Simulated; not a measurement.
# SmCo4Sb, a composed functional +U: a self-consistent calculation at fixed positions

Program: an electronic-structure code (development build), plane waves with its own PAW datasets. The cell is a crystal's, with a point defect. It was generated, and needn't be a real material.

## Input

Lengths are in Å, energies in eV and positions fractional. Keys for the starting density, mixing and convergence are left out.

```yaml
crystal:
  lattice:
    - [5.387812, 0.10238, -0.111043]
    - [-2.605242, 4.462167, 0.08641]
    - [-0.088, 0.028266, 4.177078]
  atoms:
    - { symbol: Sm, position: [0.962869, 0.021374, 0.043544] }
    - { symbol: Co, position: [0.323564, 0.718738, 0.035874] }
    - { symbol: Co, position: [0.726, 0.39585, 0.970469] }
    - { symbol: Co, position: [0.513542, 0.951904, 0.538323] }
    - { symbol: Co, position: [0.490108, 0.504485, 0.576637] }
    - { symbol: Sb, position: [0.977807, 0.504424, 0.539071] }
kpoints:
  mp_grid: { grid: [4, 4, 4], shift: [0.5, 0.0, 0.5] }
magnetization:
  spin_polarized: false
scf:
  occupations: { method: fermi_dirac }
hamiltonian:
  pseudopotentials: { kind: paw }
  xc:
    exchange: { pbe: { weight: 1.0, kappa: 0.783, mu: 0.2796 } }
    correlation: pbesol
  hubbard:
    projectors: all-electron-ortho-atomic
    sites:
      - { species: Co, l: d, u_eff: 6.26 }
      - { species: Sm, l: f, u_eff: 5.41 }
basis:
  ecutwfc: 420
```

## Result

- Free energy: -35452.3778 eV per cell, -5908.7296 eV per atom (its zero depends on the PAW datasets)
- Energy extrapolated to zero smearing: -35452.3126 eV per cell
- Valence electrons: 99
- k-points at the start of the run: 32
- Spin: not polarised

Electrons near each atom are the smooth valence density's integral over a sphere (radii in Å: Sm 1.40, Co 1.39, Sb 1.40). The spheres may overlap, only waves up to 11 Å⁻¹ are summed, and the values aren't ionic charges.

| Atom | Electrons |
|---|---|
| Sm 1 | 13.83 |
| Co 2 | 16.67 |
| Co 3 | 17.16 |
| Co 4 | 16.74 |
| Co 5 | 16.72 |
| Sb 6 | 13.59 |

Eigenvalues of the Hubbard occupation matrices (for one spin):

- Sm 1 4f: 0.00 0.00 0.00 0.01 0.94 0.96 0.97
- Co 2 3d: 0.18 0.92 0.93 0.96 0.97
- Co 3 3d: 0.55 0.86 0.89 0.90 0.94
- Co 4 3d: 0.20 0.91 0.95 0.95 0.96
- Co 5 3d: 0.22 0.90 0.94 0.95 0.97

Long-wave Fourier components of the smooth valence density, as its integral over the cell times exp(-iG·r), in electrons:

| h k l | d, Å | Re | Im |
|---|---|---|---|
| 1 0 0 | 4.703 | -15.3 | 6.29 |
| 1 -1 0 | 4.544 | -18.2 | 5.28 |
| 0 1 0 | 4.511 | -15.2 | 8.99 |
| 0 0 1 | 4.174 | 1.68 | 9.28 |
| 1 0 -1 | 3.168 | 20.9 | 10.2 |
| 1 -1 -1 | 3.142 | -2.31 | -4.34 |
| 0 1 1 | 3.086 | 7.14 | -9.90 |
| 1 0 1 | 3.078 | 11.4 | -6.51 |
| 0 1 -1 | 3.041 | 1.35 | 7.93 |
| 1 -1 1 | 3.010 | 4.24 | -4.88 |
| 2 -1 0 | 2.691 | 19.3 | -4.24 |
| 1 1 0 | 2.670 | 20.1 | -13.8 |
| 1 -2 0 | 2.582 | 13.1 | 23.4 |
| 2 0 0 | 2.352 | 17.1 | 10.1 |

This state isn't known to be the ground state.
